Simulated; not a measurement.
# Rb2TeBr6, a composed functional: a self-consistent calculation at fixed positions

Program: an electronic-structure code (development build), plane waves with its own PAW datasets. The cell is a known structure type with other elements put in, at an estimated volume. It was generated, and needn't be a real material.

## Input

Lengths are in Å, energies in eV and positions fractional. Keys for the starting density, mixing and convergence are left out.

```yaml
crystal:
  lattice:
    - [0.0, 5.312631, 5.312631]
    - [5.312631, 0.0, 5.312631]
    - [5.312631, 5.312631, 0.0]
  atoms:
    - { symbol: Rb, position: [0.25, 0.25, 0.25] }
    - { symbol: Rb, position: [0.75, 0.75, 0.75] }
    - { symbol: Te, position: [0.0, 0.0, 0.0] }
    - { symbol: Br, position: [0.76, 0.24, 0.24] }
    - { symbol: Br, position: [0.24, 0.76, 0.24] }
    - { symbol: Br, position: [0.24, 0.76, 0.76] }
    - { symbol: Br, position: [0.76, 0.24, 0.76] }
    - { symbol: Br, position: [0.24, 0.24, 0.76] }
    - { symbol: Br, position: [0.76, 0.76, 0.24] }
kpoints:
  mp_grid: { grid: [3, 3, 3], shift: [0.0, 0.0, 0.0] }
magnetization:
  spin_polarized: false
scf:
  occupations: { method: fermi_dirac }
  lower_state_search: "off"
hamiltonian:
  pseudopotentials: { kind: paw }
  xc: { exchange: { rpbe: 0.64, rpw86: 0.36 }, correlation: pbe }
basis:
  ecutwfc: 420
```

## Result

- Free energy: -30379.9206 eV per cell, -3375.5467 eV per atom (its zero depends on the PAW datasets)
- Energy extrapolated to zero smearing: -30379.9206 eV per cell
- Valence electrons: 76
- k-points at the start of the run: 4
- Spin: not polarised

Electrons near each atom are the smooth valence density's integral over a sphere (radii in Å: Rb 1.40, Te 1.40, Br 1.40). The spheres may overlap, only waves up to 11 Å⁻¹ are summed, and the values aren't ionic charges.

| Atom | Electrons |
|---|---|
| Rb 1 | 7.44 |
| Rb 2 | 7.44 |
| Te 3 | 14.15 |
| Br 4 | 6.15 |
| Br 5 | 6.15 |
| Br 6 | 6.15 |
| Br 7 | 6.15 |
| Br 8 | 6.15 |
| Br 9 | 6.15 |

Long-wave Fourier components of the smooth valence density, as its integral over the cell times exp(-iG·r), in electrons:

| h k l | d, Å | Re | Im |
|---|---|---|---|
| 0 0 1 | 6.135 | 15.7 | 0.00 |
| 0 1 0 | 6.135 | 15.7 | 0.00 |
| 1 0 0 | 6.135 | 15.7 | 0.00 |
| 1 1 1 | 6.135 | 15.7 | 0.00 |
| 0 1 1 | 5.313 | 10.3 | 0.00 |
| 1 0 1 | 5.313 | 10.3 | 0.00 |
| 1 1 0 | 5.313 | 10.3 | 0.00 |
| 0 1 -1 | 3.757 | 13.4 | 0.00 |
| 1 0 -1 | 3.757 | 13.4 | 0.00 |
| 1 1 2 | 3.757 | 13.4 | 0.00 |
| 1 2 1 | 3.757 | 13.4 | 0.00 |
| 1 -1 0 | 3.757 | 13.4 | 0.00 |
| 2 1 1 | 3.757 | 13.4 | 0.00 |
| 0 1 2 | 3.204 | 9.32 | 0.00 |

This state isn't known to be the ground state.
